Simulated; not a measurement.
# O6Br2Os2Sr4, LDA: a self-consistent calculation at fixed positions

Program: an electronic-structure code (development build), plane waves with its own PAW datasets. The cell is a known structure type with other elements put in, then strained and with its atoms displaced. It was generated, and needn't be a real material.

## Input

Lengths are in Å, energies in eV and positions fractional. Keys for the starting density, mixing and convergence are left out.

```yaml
crystal:
  lattice:
    - [4.009798, 0.022494, 0.056355]
    - [0.022494, 4.015235, -0.004455]
    - [0.217232, -0.017174, 15.469114]
  atoms:
    - { symbol: O, position: [0.727044, 0.267284, 0.228623] }
    - { symbol: O, position: [0.301635, 0.725214, 0.214209] }
    - { symbol: O, position: [0.206602, 0.774163, 0.786774] }
    - { symbol: O, position: [0.75829, 0.257554, 0.778219] }
    - { symbol: Br, position: [0.743835, 0.755075, 0.413733] }
    - { symbol: Br, position: [0.294497, 0.227139, 0.587622] }
    - { symbol: Os, position: [0.801902, 0.740835, 0.18128] }
    - { symbol: Os, position: [0.27149, 0.28181, 0.801149] }
    - { symbol: Sr, position: [0.221773, 0.248381, 0.346566] }
    - { symbol: Sr, position: [0.685627, 0.748433, 0.665104] }
    - { symbol: O, position: [0.719489, 0.80116, 0.064505] }
    - { symbol: O, position: [0.209021, 0.225719, 0.948638] }
    - { symbol: Sr, position: [0.273198, 0.270365, 0.090533] }
    - { symbol: Sr, position: [0.730145, 0.708049, 0.911282] }
kpoints:
  mp_grid: { grid: [5, 5, 2], shift: [0.5, 0.0, 0.0] }
magnetization:
  spin_polarized: false
scf:
  occupations: { method: gaussian, width: 0.2998 }
  lower_state_search: "off"
hamiltonian:
  pseudopotentials: { kind: paw }
  xc: lda
basis:
  ecutwfc: 420
```

## Result

- Free energy: -44741.3281 eV per cell, -3195.8092 eV per atom (its zero depends on the PAW datasets)
- Energy extrapolated to zero smearing: -44741.1269 eV per cell
- Valence electrons: 122
- k-points at the start of the run: 26
- Spin: not polarised

Electrons near each atom are the smooth valence density's integral over a sphere (radii in Å: O 0.95, Br 1.40, Os 1.40, Sr 1.40). The spheres may overlap, only waves up to 11 Å⁻¹ are summed, and the values aren't ionic charges.

| Atom | Electrons |
|---|---|
| O 1 | 5.56 |
| O 2 | 5.62 |
| O 3 | 5.66 |
| O 4 | 5.66 |
| Br 5 | 6.15 |
| Br 6 | 6.16 |
| Os 7 | 15.19 |
| Os 8 | 15.04 |
| Sr 9 | 8.04 |
| Sr 10 | 8.10 |
| O 11 | 5.68 |
| O 12 | 5.53 |
| Sr 13 | 8.20 |
| Sr 14 | 8.08 |

Long-wave Fourier components of the smooth valence density, as its integral over the cell times exp(-iG·r), in electrons:

| h k l | d, Å | Re | Im |
|---|---|---|---|
| 0 0 1 | 15.464 | 21.5 | 0.47 |
| 0 0 2 | 7.732 | -27.9 | -2.12 |
| 0 0 3 | 5.155 | -16.6 | -5.60 |
| 0 1 0 | 4.015 | -2.96 | -0.38 |
| 1 0 0 | 4.008 | -2.69 | -0.41 |
| 1 0 1 | 3.907 | 13.6 | -2.80 |
| 0 1 -1 | 3.889 | -13.4 | 2.10 |
| 0 1 1 | 3.884 | 10.3 | 1.36 |
| 0 0 4 | 3.866 | -2.93 | 0.86 |
| 1 0 -1 | 3.854 | -10.2 | 3.86 |
| 1 0 2 | 3.600 | 12.3 | 3.56 |
| 0 1 -2 | 3.567 | -10.4 | 2.45 |
| 0 1 2 | 3.560 | 18.1 | -0.92 |
| 1 0 -2 | 3.518 | -13.1 | -3.07 |

This state isn't known to be the ground state.
